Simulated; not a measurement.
# O, r2SCAN: a self-consistent calculation at fixed positions

Program: an electronic-structure code (development build), plane waves with its own PAW datasets. The system is an isolated atom, molecule or cluster in a periodic box.

## Input

Lengths are in Å, energies in eV and positions fractional. Keys for the starting density, mixing and convergence are left out.

```yaml
crystal:
  lattice:
    - [9.293309, 0.0, 0.0]
    - [0.0, 8.407349, 0.0]
    - [0.0, 0.0, 9.423556]
  atoms:
    - { symbol: O, position: [0.699194, 0.714365, 0.082643] }
kpoints:
  mp_grid: { grid: [1, 1, 1], shift: [0.0, 0.0, 0.0] }
magnetization:
  spin_polarized: false
scf:
  occupations: { method: fermi_dirac, width: 0.0501 }
  lower_state_search: "off"
hamiltonian:
  pseudopotentials: { kind: paw }
  xc: r2scan
basis:
  ecutwfc: 500
```

## Result

- Free energy: -560.4536 eV per cell, -560.4536 eV per atom (its zero depends on the PAW datasets)
- Energy extrapolated to zero smearing: -560.3579 eV per cell
- Valence electrons: 6
- k-points at the start of the run: 1
- Spin: not polarised

Electrons near each atom are the smooth valence density's integral over a sphere (radii in Å: O 0.95). The spheres may overlap, only waves up to 11 Å⁻¹ are summed, and the values aren't ionic charges.

| Atom | Electrons |
|---|---|
| O 1 | 5.02 |

Long-wave Fourier components of the smooth valence density, as its integral over the cell times exp(-iG·r), in electrons:

| h k l | d, Å | Re | Im |
|---|---|---|---|
| 0 0 1 | 9.424 | 5.01 | -2.86 |
| 1 0 0 | 9.293 | -1.81 | 5.47 |
| 0 1 0 | 8.407 | -1.27 | 5.57 |
| 1 0 1 | 6.617 | 1.10 | 5.43 |
| 1 0 -1 | 6.617 | -4.12 | 3.71 |
| 0 1 1 | 6.274 | 1.60 | 5.26 |
| 0 1 -1 | 6.274 | -3.72 | 4.04 |
| 1 1 0 | 6.235 | -4.70 | -2.84 |
| 1 -1 0 | 6.235 | 5.46 | 0.52 |
| 1 1 1 | 5.200 | -5.28 | -0.13 |
| 1 1 -1 | 5.200 | -2.57 | -4.62 |
| 1 -1 1 | 5.200 | 4.82 | -2.17 |
| 1 -1 -1 | 5.200 | 4.32 | 3.05 |
| 0 0 2 | 4.712 | 2.61 | -4.43 |

This state isn't known to be the ground state.
